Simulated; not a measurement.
# S8PbMo6, a composed functional: a self-consistent calculation at fixed positions

Program: an electronic-structure code (development build), plane waves with its own PAW datasets. The cell is a slab in vacuum. It was generated, and needn't be a real material.

## Input

Lengths are in Å, energies in eV and positions fractional. Keys for the starting density, mixing and convergence are left out.

```yaml
crystal:
  lattice:
    - [6.515698, 0.0, 0.0]
    - [0.062707, 6.508967, 0.0]
    - [0.0, 0.0, 22.84785835]
  atoms:
    - { symbol: S, position: [0.265794, 0.251527, 0.50634179] }
    - { symbol: S, position: [0.764515, 0.753035, 0.37775538] }
    - { symbol: S, position: [0.143998, 0.740554, 0.54746329] }
    - { symbol: S, position: [0.394395, 0.161663, 0.37202612] }
    - { symbol: S, position: [0.744816, 0.384435, 0.47926178] }
    - { symbol: S, position: [0.862318, 0.245656, 0.62797388] }
    - { symbol: S, position: [0.633454, 0.88179, 0.51065649] }
    - { symbol: S, position: [0.255278, 0.615815, 0.40645511] }
    - { symbol: Pb, position: [0.003984, 0.986734, 0.44222704] }
    - { symbol: Mo, position: [0.402349, 0.58549, 0.50145006], spin: 2.0 }
    - { symbol: Mo, position: [0.268432, 0.434203, 0.6058592], spin: -2.0 }
    - { symbol: Mo, position: [0.5554, 0.246213, 0.56440099], spin: 2.0 }
    - { symbol: Mo, position: [0.580249, 0.41654, 0.37249178], spin: -2.0 }
    - { symbol: Mo, position: [0.81586, 0.587878, 0.56617637], spin: 2.0 }
    - { symbol: Mo, position: [0.467781, 0.773765, 0.61671074], spin: -2.0 }
kpoints:
  mp_grid: { grid: [3, 3, 1], shift: [0.0, 0.0, 0.0] }
magnetization:
  spin_polarized: true
scf:
  occupations: { method: cold, width: 0.0479 }
hamiltonian:
  pseudopotentials: { kind: paw }
  xc: { exchange: rpbe, correlation: lyp }
efield:
  axis: 3
  dipole_correction: true
basis:
  ecutwfc: 420
```

## Result

- Free energy: -48921.7219 eV per cell, -3261.4481 eV per atom (its zero depends on the PAW datasets)
- Energy extrapolated to zero smearing: -48921.7224 eV per cell
- Valence electrons: 146
- k-points at the start of the run: 5
- Spin: collinear
- Total spin moment of the cell: about -1.3 μB

Electrons near each atom are the smooth valence density's integral over a sphere (radii in Å: S 1.32, Pb 1.40, Mo 1.40). The spheres may overlap, only waves up to 11 Å⁻¹ are summed, and the values aren't ionic charges. The spin moments are the program's own, from other spheres that don't overlap.

| Atom | Electrons | Spin moment, μB |
|---|---|---|
| S 1 | 5.58 | -0.04 |
| S 2 | 5.22 | 0.06 |
| S 3 | 5.68 | 0.00 |
| S 4 | 5.48 | 0.03 |
| S 5 | 5.43 | 0.01 |
| S 6 | 5.23 | 0.00 |
| S 7 | 5.39 | -0.01 |
| S 8 | 5.28 | 0.01 |
| Pb 9 | 11.87 | -0.01 |
| Mo 10 | 12.99 | 0.03 |
| Mo 11 | 12.72 | -0.09 |
| Mo 12 | 12.86 | -0.04 |
| Mo 13 | 12.62 | -0.53 |
| Mo 14 | 12.57 | -0.10 |
| Mo 15 | 12.44 | 0.05 |

Long-wave Fourier components of the smooth valence density, as its integral over the cell times exp(-iG·r), in electrons:

| h k l | d, Å | Re | Im |
|---|---|---|---|
| 0 0 1 | 22.848 | -124 | 8.30 |
| 0 0 2 | 11.424 | 68.9 | -15.9 |
| 0 0 3 | 7.616 | -11.1 | 21.0 |
| 1 0 0 | 6.515 | -29.6 | -0.12 |
| 0 1 0 | 6.509 | -29.6 | 1.67 |
| 1 0 1 | 6.266 | 27.6 | -1.62 |
| 1 0 -1 | 6.266 | 18.9 | 2.95 |
| 0 1 1 | 6.260 | 21.9 | -8.14 |
| 0 1 -1 | 6.260 | 27.0 | 3.20 |
| 0 0 4 | 5.712 | -24.3 | -21.4 |
| 1 0 2 | 5.660 | -13.4 | 5.11 |
| 1 0 -2 | 5.660 | -2.95 | -8.49 |
| 0 1 2 | 5.655 | -8.79 | 15.4 |
| 0 1 -2 | 5.655 | -14.8 | -7.37 |

This state isn't known to be the ground state.
